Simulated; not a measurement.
# Sm2Te4, r2SCAN +U: a self-consistent calculation at fixed positions

Program: an electronic-structure code (development build), plane waves with its own PAW datasets. The cell is a known structure type with other elements put in, then strained and with its atoms displaced. It was generated, and needn't be a real material.

## Input

Lengths are in Å, energies in eV and positions fractional. Keys for the starting density, mixing and convergence are left out.

```yaml
crystal:
  lattice:
    - [3.605488, -0.013887, -0.028616]
    - [-1.814771, 3.147898, 0.017079]
    - [-0.112997, 0.012637, 14.347247]
  atoms:
    - { symbol: Sm, position: [0.342351, 0.676896, 0.25223] }
    - { symbol: Sm, position: [0.68078, 0.341687, 0.751164] }
    - { symbol: Te, position: [0.330906, 0.668737, 0.620578] }
    - { symbol: Te, position: [0.658519, 0.350665, 0.123548] }
    - { symbol: Te, position: [0.3475, 0.668387, 0.883137] }
    - { symbol: Te, position: [0.683392, 0.334377, 0.376961] }
kpoints:
  mp_grid: { grid: [6, 6, 2], shift: [0.0, 0.5, 0.0] }
magnetization:
  spin_polarized: false
scf:
  occupations: { method: methfessel_paxton, width: 0.1223 }
hamiltonian:
  pseudopotentials: { kind: paw }
  xc: r2scan
  hubbard: { projectors: atomic, sites: [{ species: Sm, l: f, u_eff: 4.14 }] }
basis:
  ecutwfc: 500
```

## Result

- Free energy: -44484.1943 eV per cell, -7414.0324 eV per atom (its zero depends on the PAW datasets)
- Energy extrapolated to zero smearing: -44484.1941 eV per cell
- Valence electrons: 96
- k-points at the start of the run: 36
- Spin: not polarised

Electrons near each atom are the smooth valence density's integral over a sphere (radii in Å: Sm 1.40, Te 1.40). The spheres may overlap, only waves up to 11 Å⁻¹ are summed, and the values aren't ionic charges.

| Atom | Electrons |
|---|---|
| Sm 1 | 14.28 |
| Sm 2 | 14.20 |
| Te 3 | 14.28 |
| Te 4 | 14.29 |
| Te 5 | 14.27 |
| Te 6 | 14.33 |

Eigenvalues of the Hubbard occupation matrices (for one spin):

- Sm 1 4f: 0.01 0.01 0.02 0.02 0.91 0.91 0.94
- Sm 2 4f: 0.01 0.01 0.01 0.02 0.91 0.92 0.95

Long-wave Fourier components of the smooth valence density, as the integral over the cell of the density times exp(-iG·r), in electrons:

| h k l | d, Å | Re | Im |
|---|---|---|---|
| 0 0 1 | 14.346 | 0.11 | -0.65 |
| 0 0 2 | 7.173 | -25.2 | 0.55 |
| 0 0 3 | 4.782 | 0.86 | 1.42 |
| 0 0 4 | 3.587 | -22.5 | 0.26 |
| 0 1 0 | 3.141 | -29.5 | 1.25 |
| 1 -1 0 | 3.137 | -28.1 | 0.21 |
| 1 0 0 | 3.116 | -28.5 | 1.24 |
| 1 -1 -1 | 3.074 | 10.2 | -0.33 |
| 0 1 1 | 3.069 | -7.82 | 0.44 |
| 0 1 -1 | 3.067 | 6.53 | 0.29 |
| 1 -1 1 | 3.055 | -5.76 | -0.65 |
| 1 0 -1 | 3.054 | -8.87 | -0.71 |
| 1 0 1 | 3.037 | 5.68 | 0.48 |
| 1 -1 -2 | 2.890 | 9.71 | 2.21 |

This state isn't known to be the ground state. Spin polarisation was switched off, and a magnetic state may lie much lower.
